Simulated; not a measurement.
# O3PbTi, BLYP with spin-orbit coupling: a self-consistent calculation at fixed positions

Program: an electronic-structure code (development build), plane waves with its own PAW datasets. The cell is strained, with displaced atoms. It was generated, and needn't be a real material.

## Input

Lengths are in Å, energies in eV and positions fractional. Keys for the starting density, mixing and convergence are left out.

```yaml
crystal:
  lattice:
    - [3.90702571, -0.1267282, -0.08521642]
    - [-0.1267282, 4.11784819, 0.12718416]
    - [-0.09025663, 0.13470659, 4.00644625]
  atoms:
    - { symbol: O, position: [0.49839523, 0.01635396, 0.59421858] }
    - { symbol: O, position: [0.00983532, 0.55435303, 0.62108314] }
    - { symbol: O, position: [0.48742399, 0.48186001, 0.09956626] }
    - { symbol: Pb, position: [0.01792856, 0.01424431, 0.98313878] }
    - { symbol: Ti, position: [0.5141333, 0.51358641, 0.55041148] }
kpoints:
  mp_grid: { grid: [5, 5, 5], shift: [0.0, 0.0, 0.0] }
magnetization:
  noncollinear: true
  spin_orbit: true
scf:
  occupations: { method: cold, width: 0.0313 }
hamiltonian:
  pseudopotentials: { kind: paw_fr }
  xc: blyp
basis:
  ecutwfc: 420
```

## Result

- Free energy: -16191.7217 eV per cell, -3238.3443 eV per atom (its zero depends on the PAW datasets)
- Energy extrapolated to zero smearing: -16191.7217 eV per cell
- Valence electrons: 44
- k-points at the start of the run: 63
- Spin: spinor wavefunctions, with every site's spin moment under 0.01 μB

Electrons near each atom are the smooth valence density's integral over a sphere (radii in Å: O 0.95, Pb 1.40, Ti 1.40). The spheres may overlap, only waves up to 11 Å⁻¹ are summed, and the values aren't ionic charges.

| Atom | Electrons |
|---|---|
| O 1 | 5.67 |
| O 2 | 5.72 |
| O 3 | 5.70 |
| Pb 4 | 11.88 |
| Ti 5 | 11.73 |

Long-wave Fourier components of the smooth valence density, as the integral over the cell of the density times exp(-iG·r), in electrons:

| h k l | d, Å | Re | Im |
|---|---|---|---|
| 0 1 0 | 4.105 | -4.04 | 0.50 |
| 0 0 1 | 3.998 | -2.63 | 7.01 |
| 1 0 0 | 3.899 | -4.36 | -1.04 |
| 0 1 1 | 2.958 | 8.55 | -1.59 |
| 1 -1 0 | 2.917 | 9.98 | -2.09 |
| 1 0 -1 | 2.851 | 10.6 | -3.13 |
| 0 1 -1 | 2.779 | 10.3 | -2.93 |
| 1 1 0 | 2.745 | 9.24 | 0.37 |
| 1 0 1 | 2.735 | 9.92 | 0.29 |
| 1 -1 -1 | 2.446 | 8.22 | 5.46 |
| 1 -1 1 | 2.276 | 9.16 | -3.33 |
| 1 1 1 | 2.276 | 7.78 | -4.98 |
| 1 1 -1 | 2.250 | 8.31 | 3.18 |
| 0 2 0 | 2.053 | 18.0 | -3.59 |

This state isn't known to be the ground state.
